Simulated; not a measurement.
# Ti2F6, PBE +U: a self-consistent calculation at fixed positions

Program: an electronic-structure code (development build), plane waves with its own PAW datasets. The cell is a known structure type with other elements put in, at an estimated volume. It was generated, and needn't be a real material.

## Input

Lengths are in Å, energies in eV and positions fractional. Keys for the starting density, mixing and convergence are left out.

```yaml
crystal:
  lattice:
    - [0.0, 3.92042953, 3.92042953]
    - [3.92042953, 0.0, 3.92042953]
    - [3.92042953, 3.92042953, 0.0]
  atoms:
    - { symbol: Ti, position: [0.0, 0.0, 0.0], spin: 1.0 }
    - { symbol: Ti, position: [0.5, 0.5, 0.5], spin: 1.0 }
    - { symbol: F, position: [0.75, 0.25, 0.25] }
    - { symbol: F, position: [0.25, 0.75, 0.75] }
    - { symbol: F, position: [0.25, 0.75, 0.25] }
    - { symbol: F, position: [0.75, 0.25, 0.75] }
    - { symbol: F, position: [0.25, 0.25, 0.75] }
    - { symbol: F, position: [0.75, 0.75, 0.25] }
kpoints:
  mp_grid: { grid: [4, 4, 4], shift: [0.0, 0.0, 0.0] }
magnetization:
  spin_polarized: true
scf:
  occupations: { method: gaussian, width: 0.027 }
hamiltonian:
  pseudopotentials: { kind: paw }
  xc: pbe
  hubbard:
    projectors: all-electron-ortho-atomic
    sites: [{ species: Ti, l: d, u_eff: 3.21 }]
basis:
  ecutwfc: 420
```

## Result

- Free energy: -9855.8423 eV per cell, -1231.9803 eV per atom (its zero depends on the PAW datasets)
- Energy extrapolated to zero smearing: -9855.8423 eV per cell
- Valence electrons: 66
- k-points at the start of the run: 36 (the crystal's symmetry wasn't imposed)
- Spin: collinear
- Total spin moment of the cell: about 2.0 μB

Electrons near each atom are the smooth valence density's integral over a sphere (radii in Å: Ti 1.40, F 0.96). The spheres may overlap, only waves up to 11 Å⁻¹ are summed, and the values aren't ionic charges. The spin moments are the program's own, from other spheres that don't overlap.

| Atom | Electrons | Spin moment, μB |
|---|---|---|
| Ti 1 | 11.54 | 0.72 |
| Ti 2 | 11.54 | 0.72 |
| F 3 | 6.78 | 0.01 |
| F 4 | 6.78 | 0.01 |
| F 5 | 6.78 | 0.01 |
| F 6 | 6.78 | 0.01 |
| F 7 | 6.78 | 0.00 |
| F 8 | 6.78 | 0.00 |

Long-wave Fourier components of the smooth valence density, as its integral over the cell times exp(-iG·r), in electrons:

| h k l | d, Å | Re | Im |
|---|---|---|---|
| 0 0 1 | 4.527 | -0.02 | 0.00 |
| 0 1 0 | 4.527 | 0.02 | 0.00 |
| 1 0 0 | 4.527 | 0.02 | 0.00 |
| 1 1 1 | 4.527 | -0.02 | 0.00 |
| 0 1 1 | 3.920 | 29.0 | 0.00 |
| 1 0 1 | 3.920 | 29.0 | 0.00 |
| 1 1 0 | 3.920 | 29.1 | 0.00 |
| 1 2 1 | 2.772 | 2.93 | 0.00 |
| 2 1 1 | 2.772 | 2.93 | 0.00 |
| 0 1 -1 | 2.772 | 2.93 | 0.00 |
| 1 0 -1 | 2.772 | 2.93 | 0.00 |
| 1 1 2 | 2.772 | 3.01 | 0.00 |
| 1 -1 0 | 2.772 | 2.76 | 0.00 |
| 0 1 2 | 2.364 | -0.14 | 0.00 |

This state isn't known to be the ground state.
